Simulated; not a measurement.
# Rh4Sb12, PBE: a self-consistent calculation at fixed positions

Program: an electronic-structure code (development build), plane waves with its own PAW datasets. The cell is strained, with displaced atoms. It was generated, and needn't be a real material.

## Input

Lengths are in Å, energies in eV and positions fractional. Keys for the starting density, mixing and convergence are left out.

```yaml
crystal:
  lattice:
    - [-4.979187, 5.036168, 4.749174]
    - [4.725006, -4.960961, 4.419786]
    - [4.487526, 4.4693, -4.673966]
  atoms:
    - { symbol: Rh, position: [0.498034, 0.502293, 0.489922] }
    - { symbol: Rh, position: [0.009234, 0.01079, 0.510406] }
    - { symbol: Rh, position: [0.531338, 0.022062, 0.032137] }
    - { symbol: Rh, position: [0.99964, 0.504661, 0.013744] }
    - { symbol: Sb, position: [0.492304, 0.138638, 0.314597] }
    - { symbol: Sb, position: [0.810348, 0.175191, 0.675264] }
    - { symbol: Sb, position: [0.51406, 0.858833, 0.665039] }
    - { symbol: Sb, position: [0.184892, 0.845148, 0.338641] }
    - { symbol: Sb, position: [0.376808, 0.504326, 0.176843] }
    - { symbol: Sb, position: [0.629718, 0.785233, 0.130685] }
    - { symbol: Sb, position: [0.649405, 0.487217, 0.841533] }
    - { symbol: Sb, position: [0.326902, 0.201661, 0.840649] }
    - { symbol: Sb, position: [0.156159, 0.331819, 0.505517] }
    - { symbol: Sb, position: [0.157442, 0.689889, 0.825301] }
    - { symbol: Sb, position: [0.854508, 0.662893, 0.502999] }
    - { symbol: Sb, position: [0.843888, 0.337283, 0.192758] }
kpoints:
  mp_grid: { grid: [3, 3, 3], shift: [0.0, 0.5, 0.5] }
magnetization:
  spin_polarized: false
scf:
  occupations: { method: fermi_dirac }
  lower_state_search: "off"
hamiltonian:
  pseudopotentials: { kind: paw }
  xc: pbe
basis:
  ecutwfc: 420
```

## Result

- Free energy: -103426.9149 eV per cell, -6464.1822 eV per atom (its zero depends on the PAW datasets)
- Energy extrapolated to zero smearing: -103426.8716 eV per cell
- Valence electrons: 248
- k-points at the start of the run: 14
- Spin: not polarised

Electrons near each atom are the smooth valence density's integral over a sphere (radii in Å: Rh 1.40, Sb 1.40). The spheres may overlap, only waves up to 11 Å⁻¹ are summed, and the values aren't ionic charges.

| Atom | Electrons |
|---|---|
| Rh 1 | 16.47 |
| Rh 2 | 16.56 |
| Rh 3 | 16.80 |
| Rh 4 | 16.57 |
| Sb 5 | 13.30 |
| Sb 6 | 13.22 |
| Sb 7 | 13.15 |
| Sb 8 | 13.20 |
| Sb 9 | 13.35 |
| Sb 10 | 13.19 |
| Sb 11 | 13.14 |
| Sb 12 | 13.26 |
| Sb 13 | 13.16 |
| Sb 14 | 13.11 |
| Sb 15 | 13.17 |
| Sb 16 | 13.31 |

Long-wave Fourier components of the smooth valence density, as its integral over the cell times exp(-iG·r), in electrons:

| h k l | d, Å | Re | Im |
|---|---|---|---|
| 1 -1 0 | 6.956 | -13.9 | -2.63 |
| 1 0 -1 | 6.661 | -17.6 | -1.85 |
| 1 0 0 | 6.621 | -18.2 | 1.42 |
| 0 1 -1 | 6.543 | -16.0 | -1.44 |
| 0 1 0 | 6.310 | -14.3 | -2.84 |
| 0 0 1 | 6.266 | -11.6 | -3.75 |
| 1 -1 1 | 4.733 | -46.2 | 4.22 |
| 1 -1 -1 | 4.582 | -44.4 | -4.43 |
| 1 1 -1 | 4.579 | -38.7 | 2.27 |
| 2 -1 0 | 4.021 | -19.7 | -16.0 |
| 2 -1 -1 | 3.982 | -21.4 | -1.93 |
| 2 0 -1 | 3.915 | -14.7 | 5.54 |
| 1 -2 1 | 3.907 | -18.7 | 4.19 |
| 1 -2 0 | 3.814 | -22.1 | 2.21 |

This state isn't known to be the ground state.
